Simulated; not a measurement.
# Ag2Cd2, a composed functional: a self-consistent calculation at fixed positions

Program: an electronic-structure code (development build), plane waves with its own PAW datasets. The cell is strained, with displaced atoms. It was generated, and needn't be a real material.

## Input

Lengths are in Å, energies in eV and positions fractional. Keys for the starting density, mixing and convergence are left out.

```yaml
crystal:
  lattice:
    - [3.383544, -0.005436, -3.27638]
    - [0.017581, 3.425812, 0.023016]
    - [3.442327, 0.040597, 3.335163]
  atoms:
    - { symbol: Ag, position: [0.999969, 0.076283, 0.040508] }
    - { symbol: Ag, position: [0.542253, 0.946846, 0.490174] }
    - { symbol: Cd, position: [0.923281, 0.526263, 0.523371] }
    - { symbol: Cd, position: [0.537321, 0.53196, 0.989902] }
kpoints:
  mp_grid: { grid: [3, 3, 2], shift: [0, 0, 0] }
magnetization:
  spin_polarized: false
scf:
  occupations: { method: fermi_dirac }
hamiltonian:
  pseudopotentials: { kind: paw }
  xc:
    exchange: pbe
    correlation: pbe
    exx: { coeff: 0.48, omega: 0.102 }
basis:
  ecutwfc: 420
```

## Result

The hybrid ran on the mesh above. Its free energy and density were then corrected to a 4×5×4 mesh, by adding the change that a PBE run showed between the two meshes.

- Free energy: -31716.1446 eV per cell, -7929.0361 eV per atom (its zero depends on the PAW datasets)
- Valence electrons: 78
- k-points at the start of the run: 10
- Spin: not polarised

Electrons near each atom are the smooth valence density's integral over a sphere (radii in Å: Ag 1.40, Cd 1.40). The spheres may overlap, only waves up to 11 Å⁻¹ are summed, and the values aren't ionic charges.

| Atom | Electrons |
|---|---|
| Ag 1 | 18.11 |
| Ag 2 | 18.30 |
| Cd 3 | 18.96 |
| Cd 4 | 18.79 |

Long-wave Fourier components of the smooth valence density, as its integral over the cell times exp(-iG·r), in electrons:

| h k l | d, Å | Re | Im |
|---|---|---|---|
| 0 0 1 | 4.790 | -0.33 | -1.49 |
| 1 0 0 | 4.707 | -0.89 | 15.8 |
| 0 1 0 | 3.425 | -3.40 | 3.48 |
| 1 0 1 | 3.412 | -1.27 | -8.61 |
| 1 0 -1 | 3.305 | 0.65 | -5.17 |
| 0 1 1 | 2.809 | -2.68 | -14.9 |
| 1 -1 0 | 2.773 | 3.35 | 4.18 |
| 1 1 0 | 2.766 | -1.86 | -15.6 |
| 0 1 -1 | 2.764 | 0.58 | -2.78 |
| 1 1 1 | 2.430 | 40.1 | -7.90 |
| 1 -1 1 | 2.405 | 40.3 | 2.72 |
| 0 0 2 | 2.395 | 41.3 | -5.62 |
| 1 -1 -1 | 2.395 | 34.9 | 7.48 |
| 1 1 -1 | 2.363 | 39.9 | -2.55 |

This state isn't known to be the ground state.
